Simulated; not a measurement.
# Al2W2O8, r2SCAN: a self-consistent calculation at fixed positions

Program: an electronic-structure code (development build), plane waves with its own PAW datasets. The cell is strained, with displaced atoms. It was generated, and needn't be a real material.

## Input

Lengths are in Å, energies in eV and positions fractional. Keys for the starting density, mixing and convergence are left out.

```yaml
crystal:
  lattice:
    - [4.615678, 2.915362, -0.006724]
    - [4.631576, -2.940635, -0.024839]
    - [0.200808, -0.014913, -4.638639]
  atoms:
    - { symbol: Al, position: [0.239505, 0.223118, 0.508733] }
    - { symbol: Al, position: [0.752811, 0.72969, 0.479537] }
    - { symbol: W, position: [0.771619, 0.243547, 0.996398] }
    - { symbol: W, position: [0.227989, 0.767249, 0.023006] }
    - { symbol: O, position: [0.386478, 0.902445, 0.699151] }
    - { symbol: O, position: [0.098622, 0.594519, 0.301958] }
    - { symbol: O, position: [0.599518, 0.089067, 0.293748] }
    - { symbol: O, position: [0.913696, 0.373489, 0.675971] }
    - { symbol: O, position: [0.115394, 0.105283, 0.225609] }
    - { symbol: O, position: [0.852198, 0.899658, 0.783255] }
    - { symbol: O, position: [0.411955, 0.41958, 0.776362] }
    - { symbol: O, position: [0.621645, 0.578029, 0.203844] }
kpoints:
  mp_grid: { grid: [4, 4, 4], shift: [0.0, 0.5, 0.5] }
magnetization:
  spin_polarized: false
scf:
  occupations: { method: fermi_dirac, width: 0.0509 }
  lower_state_search: "off"
hamiltonian:
  pseudopotentials: { kind: paw }
  xc: r2scan
basis:
  ecutwfc: 500
```

## Result

- Free energy: -26434.0482 eV per cell, -2202.8374 eV per atom (its zero depends on the PAW datasets)
- Energy extrapolated to zero smearing: -26434.0482 eV per cell
- Valence electrons: 82
- k-points at the start of the run: 32
- Spin: not polarised

Electrons near each atom are the smooth valence density's integral over a sphere (radii in Å: Al 1.40, W 1.40, O 0.95). The spheres may overlap, only waves up to 11 Å⁻¹ are summed, and the values aren't ionic charges.

| Atom | Electrons |
|---|---|
| Al 1 | 3.95 |
| Al 2 | 3.36 |
| W 3 | 13.01 |
| W 4 | 12.89 |
| O 5 | 5.86 |
| O 6 | 5.87 |
| O 7 | 5.80 |
| O 8 | 5.93 |
| O 9 | 5.91 |
| O 10 | 5.74 |
| O 11 | 5.73 |
| O 12 | 5.84 |

Long-wave Fourier components of the smooth valence density, as the integral over the cell of the density times exp(-iG·r), in electrons:

| h k l | d, Å | Re | Im |
|---|---|---|---|
| 0 1 0 | 4.957 | 1.60 | -0.87 |
| 1 0 0 | 4.934 | 2.27 | 0.93 |
| 0 0 1 | 4.638 | 14.5 | -1.51 |
| 1 1 0 | 4.619 | 16.4 | -1.79 |
| 0 1 1 | 3.439 | 1.88 | 1.26 |
| 1 0 1 | 3.413 | -0.79 | -0.36 |
| 1 1 1 | 3.352 | 19.1 | 0.73 |
| 1 0 -1 | 3.347 | 2.28 | 2.20 |
| 0 1 -1 | 3.337 | 0.39 | 0.40 |
| 1 1 -1 | 3.199 | 19.5 | -0.12 |
| 1 -1 0 | 2.928 | -13.1 | 0.50 |
| 1 2 0 | 2.731 | -4.59 | -0.72 |
| 2 1 0 | 2.720 | -1.55 | -1.89 |
| 1 -1 -1 | 2.483 | 0.19 | -1.82 |

This state isn't known to be the ground state.
